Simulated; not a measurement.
# Co2O2Br2, a composed functional: a self-consistent calculation at fixed positions

Program: an electronic-structure code (development build), plane waves with its own PAW datasets. The cell is a known structure type with other elements put in, at an estimated volume. It was generated, and needn't be a real material.

## Input

Lengths are in Å, energies in eV and positions fractional. Keys for the starting density, mixing and convergence are left out.

```yaml
crystal:
  lattice:
    - [3.753206, 0.0, 0.0]
    - [0.0, 3.455883, 0.0]
    - [0.0, 0.0, 8.452889]
  atoms:
    - { symbol: Co, position: [0.25, 0.75, 0.1108], spin: 3.0 }
    - { symbol: Co, position: [0.75, 0.25, 0.8892], spin: 3.0 }
    - { symbol: O, position: [0.25, 0.25, 0.945], spin: 0.0 }
    - { symbol: O, position: [0.75, 0.75, 0.055], spin: 0.0 }
    - { symbol: Br, position: [0.25, 0.25, 0.328], spin: 0.0 }
    - { symbol: Br, position: [0.75, 0.75, 0.672], spin: 0.0 }
kpoints:
  mp_grid: { grid: [5, 5, 2], shift: [0, 0, 0] }
magnetization:
  spin_polarized: true
scf:
  occupations: { method: fermi_dirac, width: 0.0712 }
hamiltonian:
  pseudopotentials: { kind: paw }
  xc: { exchange: pbesol, correlation: pbesol, exx: { coeff: 0.424 } }
basis:
  ecutwfc: 420
```

## Result

- Free energy: -16866.3849 eV per cell, -2811.0642 eV per atom (its zero depends on the PAW datasets)
- Energy extrapolated to zero smearing: -16866.3849 eV per cell
- Valence electrons: 60
- k-points at the start of the run: 18
- Spin: collinear
- Total spin moment of the cell: about 8.0 μB

Electrons near each atom are the smooth valence density's integral over a sphere (radii in Å: Co 1.39, O 0.95, Br 1.40). The spheres may overlap, only waves up to 11 Å⁻¹ are summed, and the values aren't ionic charges. The spin moments are the program's own, from other spheres that don't overlap.

| Atom | Electrons | Spin moment, μB |
|---|---|---|
| Co 1 | 16.31 | 3.16 |
| Co 2 | 16.31 | 3.16 |
| O 3 | 5.74 | 0.41 |
| O 4 | 5.74 | 0.41 |
| Br 5 | 6.12 | 0.21 |
| Br 6 | 6.12 | 0.21 |

Long-wave Fourier components of the smooth valence density, as its integral over the cell times exp(-iG·r), in electrons:

| h k l | d, Å | Re | Im |
|---|---|---|---|
| 0 0 1 | 8.453 | 29.7 | 0.00 |
| 0 0 2 | 4.226 | 7.91 | 0.00 |
| 1 0 1 | 3.430 | -19.6 | 0.00 |
| 1 0 -1 | 3.430 | 19.6 | 0.00 |
| 0 1 1 | 3.199 | 13.6 | 0.00 |
| 0 1 -1 | 3.199 | -13.6 | 0.00 |
| 0 0 3 | 2.818 | -2.30 | 0.00 |
| 1 0 2 | 2.806 | -13.8 | 0.00 |
| 1 0 -2 | 2.806 | 13.8 | 0.00 |
| 0 1 2 | 2.675 | 31.5 | 0.00 |
| 0 1 -2 | 2.675 | -31.5 | 0.00 |
| 1 1 0 | 2.542 | 10.5 | 0.00 |
| 1 -1 0 | 2.542 | -10.5 | 0.00 |
| 1 1 1 | 2.435 | 11.1 | 0.00 |

This state isn't known to be the ground state.
